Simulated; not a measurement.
# O12Te4, PBE: a self-consistent calculation at fixed positions

Program: an electronic-structure code (development build), plane waves with its own PAW datasets. The cell is a slab in vacuum. It was generated, and needn't be a real material.

## Input

Lengths are in Å, energies in eV and positions fractional. Keys for the starting density, mixing and convergence are left out.

```yaml
crystal:
  lattice:
    - [5.18757, 0.0, 0.0]
    - [-0.029836, 4.879879, 0.0]
    - [0.0, 0.0, 22.81411178]
  atoms:
    - { symbol: O, position: [0.860222, 0.666978, 0.37257642] }
    - { symbol: O, position: [0.294374, 0.147942, 0.54397123] }
    - { symbol: O, position: [0.930214, 0.1448, 0.41550146] }
    - { symbol: O, position: [0.404364, 0.655826, 0.57712034] }
    - { symbol: O, position: [0.105306, 0.716392, 0.4755266] }
    - { symbol: O, position: [0.557668, 0.187355, 0.62656485] }
    - { symbol: O, position: [0.414232, 0.053932, 0.42897345] }
    - { symbol: O, position: [0.954419, 0.492804, 0.5702063] }
    - { symbol: O, position: [0.330533, 0.536318, 0.37278435] }
    - { symbol: O, position: [0.74332, 0.982603, 0.5439213] }
    - { symbol: O, position: [0.61733, 0.477522, 0.47870284] }
    - { symbol: O, position: [0.100209, 0.976883, 0.62742358] }
    - { symbol: Te, position: [0.152361, 0.885981, 0.39866658] }
    - { symbol: Te, position: [0.602506, 0.343408, 0.54914162] }
    - { symbol: Te, position: [0.611586, 0.277632, 0.40048637] }
    - { symbol: Te, position: [0.06316, 0.830957, 0.55714116] }
kpoints:
  mp_grid: { grid: [4, 4, 1], shift: [0.5, 0.0, 0.0] }
magnetization:
  spin_polarized: false
scf:
  occupations: { method: fermi_dirac }
  lower_state_search: "off"
hamiltonian:
  pseudopotentials: { kind: paw }
  xc: pbe
efield:
  axis: 3
  dipole_correction: true
basis:
  ecutwfc: 420
```

## Result

- Free energy: -34698.0402 eV per cell, -2168.6275 eV per atom (its zero depends on the PAW datasets)
- Energy extrapolated to zero smearing: -34697.8276 eV per cell
- Valence electrons: 136
- k-points at the start of the run: 8
- Spin: not polarised

Electrons near each atom are the smooth valence density's integral over a sphere (radii in Å: O 0.95, Te 1.40). The spheres may overlap, only waves up to 11 Å⁻¹ are summed, and the values aren't ionic charges.

| Atom | Electrons |
|---|---|
| O 1 | 5.61 |
| O 2 | 5.81 |
| O 3 | 6.03 |
| O 4 | 5.70 |
| O 5 | 5.78 |
| O 6 | 5.39 |
| O 7 | 6.25 |
| O 8 | 5.86 |
| O 9 | 5.65 |
| O 10 | 5.87 |
| O 11 | 5.89 |
| O 12 | 5.60 |
| Te 13 | 15.65 |
| Te 14 | 15.67 |
| Te 15 | 15.55 |
| Te 16 | 15.86 |

Long-wave Fourier components of the smooth valence density, as its integral over the cell times exp(-iG·r), in electrons:

| h k l | d, Å | Re | Im |
|---|---|---|---|
| 0 0 1 | 22.814 | -116 | -6.94 |
| 0 0 2 | 11.407 | 67.1 | 7.60 |
| 0 0 3 | 7.605 | -10.7 | 0.46 |
| 0 0 4 | 5.704 | -30.3 | -14.6 |
| 1 0 0 | 5.188 | -1.03 | -2.88 |
| 1 0 1 | 5.058 | 0.48 | 2.01 |
| 1 0 -1 | 5.058 | 1.78 | 1.44 |
| 0 1 0 | 4.880 | 7.59 | -2.62 |
| 0 1 1 | 4.772 | -4.79 | 4.96 |
| 0 1 -1 | 4.772 | -7.17 | -0.29 |
| 1 0 2 | 4.722 | -0.05 | 0.23 |
| 1 0 -2 | 4.722 | -2.70 | 1.94 |
| 0 0 5 | 4.563 | 45.1 | 28.6 |
| 0 1 2 | 4.487 | 1.67 | -2.96 |

This state isn't known to be the ground state.
